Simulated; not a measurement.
# Ta2O5, r2SCAN: a self-consistent calculation at fixed positions

Program: an electronic-structure code (development build), plane waves with its own PAW datasets. The cell is strained, with displaced atoms. It was generated, and needn't be a real material.

## Input

Lengths are in Å, energies in eV and positions fractional. Keys for the starting density, mixing and convergence are left out.

```yaml
crystal:
  lattice:
    - [2.6902221, 2.41798455, 0.00394051]
    - [2.68510002, -2.41228902, 0.00298266]
    - [1.87337798, 0.00085934, -5.71185945]
  atoms:
    - { symbol: Ta, position: [0.21048999, 0.21954527, 0.73680254] }
    - { symbol: Ta, position: [0.79222865, 0.77045774, 0.28995778] }
    - { symbol: O, position: [0.36823165, 0.03544232, 0.04465062] }
    - { symbol: O, position: [0.95176753, 0.66120775, 0.93647215] }
    - { symbol: O, position: [0.76076239, 0.4288492, 0.67539212] }
    - { symbol: O, position: [0.60173752, 0.23123565, 0.33546933] }
    - { symbol: O, position: [0.183533, 0.80841089, 0.50192753] }
kpoints:
  mp_grid: { grid: [5, 5, 3], shift: [0.5, 0.5, 0.0] }
magnetization:
  spin_polarized: false
scf:
  occupations: { method: fermi_dirac, width: 0.0377 }
  lower_state_search: "off"
hamiltonian:
  pseudopotentials: { kind: paw }
  xc: r2scan
basis:
  ecutwfc: 500
```

## Result

- Free energy: -22734.0725 eV per cell, -3247.7246 eV per atom (its zero depends on the PAW datasets)
- Energy extrapolated to zero smearing: -22734.0725 eV per cell
- Valence electrons: 56
- k-points at the start of the run: 38
- Spin: not polarised

Electrons near each atom are the smooth valence density's integral over a sphere (radii in Å: Ta 1.40, O 0.95). The spheres may overlap, only waves up to 11 Å⁻¹ are summed, and the values aren't ionic charges.

| Atom | Electrons |
|---|---|
| Ta 1 | 11.52 |
| Ta 2 | 11.45 |
| O 3 | 5.70 |
| O 4 | 5.69 |
| O 5 | 5.91 |
| O 6 | 5.92 |
| O 7 | 5.78 |

Long-wave Fourier components of the smooth valence density, as its integral over the cell times exp(-iG·r), in electrons:

| h k l | d, Å | Re | Im |
|---|---|---|---|
| 0 0 1 | 5.714 | -3.67 | 1.18 |
| 1 0 0 | 3.514 | 3.52 | 1.14 |
| 0 1 0 | 3.506 | 2.46 | 0.73 |
| 1 0 1 | 3.326 | 10.5 | 3.73 |
| 0 1 1 | 3.321 | 11.2 | -5.69 |
| 0 0 2 | 2.857 | -4.68 | 2.96 |
| 1 0 -1 | 2.744 | -7.73 | -7.76 |
| 0 1 -1 | 2.740 | -5.91 | 6.07 |
| 1 1 1 | 2.660 | -1.24 | -1.10 |
| 1 1 0 | 2.555 | -8.31 | 0.06 |
| 1 0 2 | 2.492 | -3.71 | -6.80 |
| 0 1 2 | 2.490 | -0.55 | 8.71 |
| 1 -1 0 | 2.415 | -0.39 | -16.2 |
| 1 1 2 | 2.290 | -4.22 | -0.34 |

This state isn't known to be the ground state.
